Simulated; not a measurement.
# Au4, r2SCAN: a self-consistent calculation at fixed positions

Program: an electronic-structure code (development build), plane waves with its own PAW datasets. The cell is disordered. It was generated, and needn't be a real material.

## Input

Lengths are in Å, energies in eV and positions fractional. Keys for the starting density, mixing and convergence are left out.

```yaml
crystal:
  lattice:
    - [5.166749, 0.487632, 1.491723]
    - [-0.771326, 3.467582, -0.359579]
    - [-0.212369, -0.56116, 4.153302]
  atoms:
    - { symbol: Au, position: [0.682894, 0.574605, 0.826791] }
    - { symbol: Au, position: [0.475884, 0.896071, 0.430557] }
    - { symbol: Au, position: [0.246675, 0.242285, 0.022442] }
    - { symbol: Au, position: [0.98837, 0.049775, 0.536981] }
kpoints:
  mp_grid: { grid: [4, 5, 5], shift: [0.5, 0.5, 0.5] }
magnetization:
  spin_polarized: false
scf:
  occupations: { method: fermi_dirac }
  lower_state_search: "off"
hamiltonian:
  pseudopotentials: { kind: paw }
  xc: r2scan
basis:
  ecutwfc: 500
```

## Result

- Free energy: -52652.2533 eV per cell, -13163.0633 eV per atom (its zero depends on the PAW datasets)
- Energy extrapolated to zero smearing: -52652.2326 eV per cell
- Valence electrons: 76
- k-points at the start of the run: 50
- Spin: not polarised

Electrons near each atom are the smooth valence density's integral over a sphere (radii in Å: Au 1.40). The spheres may overlap, only waves up to 11 Å⁻¹ are summed, and the values aren't ionic charges.

| Atom | Electrons |
|---|---|
| Au 1 | 18.09 |
| Au 2 | 17.97 |
| Au 3 | 18.05 |
| Au 4 | 18.12 |

Long-wave Fourier components of the smooth valence density, as its integral over the cell times exp(-iG·r), in electrons:

| h k l | d, Å | Re | Im |
|---|---|---|---|
| 1 0 0 | 5.247 | -6.08 | -2.65 |
| 0 0 1 | 4.022 | -6.09 | 7.93 |
| 1 0 1 | 3.527 | -16.9 | -2.90 |
| 0 1 0 | 3.465 | 11.8 | -3.24 |
| 1 -1 0 | 3.042 | 21.6 | 2.37 |
| 1 0 -1 | 2.938 | 9.02 | -9.01 |
| 0 1 -1 | 2.920 | -20.5 | -1.33 |
| 1 -1 1 | 2.837 | 21.3 | 0.13 |
| 1 1 0 | 2.761 | -8.30 | -22.0 |
| 2 0 0 | 2.623 | 2.87 | -3.53 |
| 2 0 1 | 2.414 | -22.1 | -13.2 |
| 0 1 1 | 2.405 | -20.6 | -18.0 |
| 1 1 -1 | 2.338 | -17.5 | -2.35 |
| 1 1 1 | 2.219 | -5.82 | 8.07 |

This state isn't known to be the ground state.
